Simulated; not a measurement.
# HoAs, r2SCAN: a self-consistent calculation at fixed positions

Program: an electronic-structure code (development build), plane waves with its own PAW datasets. The cell is a known structure type with other elements put in, at an estimated volume. It was generated, and needn't be a real material.

## Input

Lengths are in Å, energies in eV and positions fractional. Keys for the starting density, mixing and convergence are left out.

```yaml
crystal:
  lattice:
    - [0.0, 2.764243, 2.764243]
    - [2.764243, 0.0, 2.764243]
    - [2.764243, 2.764243, 0.0]
  atoms:
    - { symbol: Ho, position: [0.0, 0.0, 0.0] }
    - { symbol: As, position: [0.5, 0.5, 0.5] }
kpoints:
  mp_grid: { grid: [6, 6, 6], shift: [0.0, 0.0, 0.0] }
magnetization:
  spin_polarized: false
scf:
  occupations: { method: gaussian, width: 0.014 }
  lower_state_search: standard
hamiltonian:
  pseudopotentials: { kind: paw }
  xc: r2scan
basis:
  ecutwfc: 500
```

## Result

- Free energy: -16195.1151 eV per cell, -8097.5575 eV per atom (its zero depends on the PAW datasets)
- Energy extrapolated to zero smearing: -16195.1130 eV per cell
- Valence electrons: 36
- k-points at the start of the run: 112 (the crystal's symmetry wasn't imposed)
- Spin: not polarised

Electrons near each atom are the smooth valence density's integral over a sphere (radii in Å: Ho 1.40, As 1.40). The spheres may overlap, only waves up to 11 Å⁻¹ are summed, and the values aren't ionic charges.

| Atom | Electrons |
|---|---|
| Ho 1 | 19.04 |
| As 2 | 14.44 |

Long-wave Fourier components of the smooth valence density, as its integral over the cell times exp(-iG·r), in electrons:

| h k l | d, Å | Re | Im |
|---|---|---|---|
| 0 0 1 | 3.192 | 3.51 | 0.00 |
| 0 1 0 | 3.192 | 3.51 | 0.00 |
| 1 0 0 | 3.192 | 3.51 | 0.00 |
| 1 1 1 | 3.192 | 3.51 | 0.00 |
| 0 1 1 | 2.764 | 22.3 | 0.00 |
| 1 0 1 | 2.764 | 22.3 | 0.00 |
| 1 1 0 | 2.764 | 22.3 | 0.00 |
| 0 1 -1 | 1.955 | 16.0 | 0.00 |
| 1 0 -1 | 1.955 | 16.0 | 0.00 |
| 1 1 2 | 1.955 | 16.0 | 0.00 |
| 1 2 1 | 1.955 | 16.0 | 0.00 |
| 1 -1 0 | 1.955 | 16.0 | 0.00 |
| 2 1 1 | 1.955 | 16.0 | 0.00 |
| 0 1 2 | 1.667 | 1.47 | 0.00 |

This state isn't known to be the ground state.
